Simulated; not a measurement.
# Mg2Si8Os6, a composed functional: a self-consistent calculation at fixed positions

Program: an electronic-structure code (development build), plane waves with its own PAW datasets. The cell is a known structure type with other elements put in, at an estimated volume. It was generated, and needn't be a real material.

## Input

Lengths are in Å, energies in eV and positions fractional. Keys for the starting density, mixing and convergence are left out.

```yaml
crystal:
  lattice:
    - [3.264893, 0.0, 0.0]
    - [1.632446, -6.646245, 0.0]
    - [0.0, 0.0, -10.937525]
  atoms:
    - { symbol: Mg, position: [0.5, 0.0, 0.0] }
    - { symbol: Mg, position: [0.5, 0.0, 0.5] }
    - { symbol: Si, position: [0.156, 0.688, 0.891] }
    - { symbol: Si, position: [0.844, 0.312, 0.391] }
    - { symbol: Si, position: [0.844, 0.312, 0.109] }
    - { symbol: Si, position: [0.156, 0.688, 0.609] }
    - { symbol: Si, position: [0.377, 0.246, 0.75] }
    - { symbol: Si, position: [0.623, 0.754, 0.25] }
    - { symbol: Os, position: [0.0149, 0.9702, 0.75] }
    - { symbol: Os, position: [0.9851, 0.0298, 0.25] }
    - { symbol: Si, position: [0.655, 0.69, 0.75] }
    - { symbol: Si, position: [0.345, 0.31, 0.25] }
    - { symbol: Os, position: [0.2002, 0.5996, 0.3927] }
    - { symbol: Os, position: [0.7998, 0.4004, 0.8927] }
    - { symbol: Os, position: [0.7998, 0.4004, 0.6073] }
    - { symbol: Os, position: [0.2002, 0.5996, 0.1073] }
kpoints:
  mp_grid: { grid: [6, 3, 2], shift: [0.5, 0.5, 0.0] }
magnetization:
  spin_polarized: false
scf:
  occupations: { method: fermi_dirac }
  lower_state_search: "off"
hamiltonian:
  pseudopotentials: { kind: paw }
  xc:
    exchange: { pbe: { weight: 1.0, kappa: 0.977, mu: 0.159 } }
    correlation: lda
basis:
  ecutwfc: 420
```

## Result

- Free energy: -77275.5904 eV per cell, -4829.7244 eV per atom (its zero depends on the PAW datasets)
- Energy extrapolated to zero smearing: -77275.4280 eV per cell
- Valence electrons: 148
- k-points at the start of the run: 18
- Spin: not polarised

Electrons near each atom are the smooth valence density's integral over a sphere (radii in Å: Mg 1.40, Si 1.40, Os 1.40). The spheres may overlap, only waves up to 11 Å⁻¹ are summed, and the values aren't ionic charges.

| Atom | Electrons |
|---|---|
| Mg 1 | 8.80 |
| Mg 2 | 8.80 |
| Si 3 | 4.19 |
| Si 4 | 4.19 |
| Si 5 | 4.19 |
| Si 6 | 4.19 |
| Si 7 | 4.01 |
| Si 8 | 4.01 |
| Os 9 | 15.17 |
| Os 10 | 15.17 |
| Si 11 | 4.58 |
| Si 12 | 4.58 |
| Os 13 | 15.07 |
| Os 14 | 15.07 |
| Os 15 | 15.07 |
| Os 16 | 15.07 |

Long-wave Fourier components of the smooth valence density, as its integral over the cell times exp(-iG·r), in electrons:

| h k l | d, Å | Re | Im |
|---|---|---|---|
| 0 1 0 | 6.646 | -6.81 | 0.00 |
| 0 1 1 | 5.680 | 8.57 | 0.00 |
| 0 1 -1 | 5.680 | -8.57 | 0.00 |
| 0 0 2 | 5.469 | -6.36 | 0.00 |
| 0 1 2 | 4.223 | -15.0 | 0.00 |
| 0 1 -2 | 4.223 | -15.0 | 0.00 |
| 0 2 0 | 3.323 | 37.2 | 0.00 |
| 0 1 3 | 3.196 | 19.8 | 0.00 |
| 0 1 -3 | 3.196 | -19.8 | 0.00 |
| 0 2 1 | 3.180 | -25.9 | 0.00 |
| 0 2 -1 | 3.180 | 25.9 | 0.00 |
| 1 0 0 | 3.171 | 16.4 | 0.00 |
| 1 1 0 | 3.171 | 16.4 | 0.00 |
| 1 0 1 | 3.045 | -18.2 | 0.00 |

This state isn't known to be the ground state.
